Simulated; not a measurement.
# CoO2H2, a composed functional: a self-consistent calculation at fixed positions

Program: an electronic-structure code (development build), plane waves with its own PAW datasets. The cell is a known structure type with other elements put in, at an estimated volume. It was generated, and needn't be a real material.

## Input

Lengths are in Å, energies in eV and positions fractional. Keys for the starting density, mixing and convergence are left out.

```yaml
crystal:
  lattice:
    - [2.98577069, 0.0, 0.0]
    - [-1.49288534, 2.58575319, 0.0]
    - [0.0, 0.0, 4.5000171]
  atoms:
    - { symbol: Co, position: [0.0, 0.0, 0.0], spin: 3.0 }
    - { symbol: O, position: [0.3333, 0.6667, 0.7806] }
    - { symbol: O, position: [0.6667, 0.3333, 0.2194] }
    - { symbol: H, position: [0.3569, 0.6431, 0.5805] }
    - { symbol: H, position: [0.6431, 0.3569, 0.4195] }
kpoints:
  mp_grid: { grid: [7, 7, 4], shift: [0, 0, 0] }
magnetization:
  spin_polarized: true
scf:
  occupations: { method: gaussian, width: 0.0372 }
hamiltonian:
  pseudopotentials: { kind: paw }
  xc: { exchange: pbesol, correlation: pbesol, exx: { coeff: 0.367 } }
basis:
  ecutwfc: 420
```

## Result

- Free energy: -6264.6038 eV per cell, -1252.9208 eV per atom (its zero depends on the PAW datasets)
- Energy extrapolated to zero smearing: -6264.6038 eV per cell
- Valence electrons: 31
- k-points at the start of the run: 60
- Spin: collinear
- Total spin moment of the cell: about 3.0 μB

Electrons near each atom are the smooth valence density's integral over a sphere (radii in Å: Co 1.39, O 0.95, H 0.66). The spheres may overlap, only waves up to 11 Å⁻¹ are summed, and the values aren't ionic charges. The spin moments are the program's own, from other spheres that don't overlap.

| Atom | Electrons | Spin moment, μB |
|---|---|---|
| Co 1 | 17.17 | 2.62 |
| O 2 | 6.05 | 0.05 |
| O 3 | 6.05 | 0.05 |
| H 4 | 1.23 | 0.00 |
| H 5 | 1.23 | 0.00 |

Long-wave Fourier components of the smooth valence density, as the integral over the cell of the density times exp(-iG·r), in electrons:

| h k l | d, Å | Re | Im |
|---|---|---|---|
| 0 0 1 | 4.500 | 15.3 | 0.00 |
| 1 -1 0 | 2.586 | 7.32 | 0.00 |
| 0 1 0 | 2.586 | 6.93 | 0.00 |
| 1 0 0 | 2.586 | 6.93 | 0.00 |
| 0 0 2 | 2.250 | 4.13 | 0.00 |
| 1 -1 1 | 2.242 | 3.69 | 0.00 |
| 1 -1 -1 | 2.242 | 16.4 | 0.00 |
| 0 1 1 | 2.242 | 3.89 | 0.00 |
| 0 1 -1 | 2.242 | 16.6 | 0.00 |
| 1 0 1 | 2.242 | 16.6 | 0.00 |
| 1 0 -1 | 2.242 | 3.89 | 0.00 |
| 1 -1 2 | 1.697 | 9.46 | 0.00 |
| 1 -1 -2 | 1.697 | 11.3 | 0.00 |
| 0 1 2 | 1.697 | 9.10 | 0.00 |

This state isn't known to be the ground state. A hybrid can settle in a wrong state on a partly filled d or f shell, so these values are doubtful.
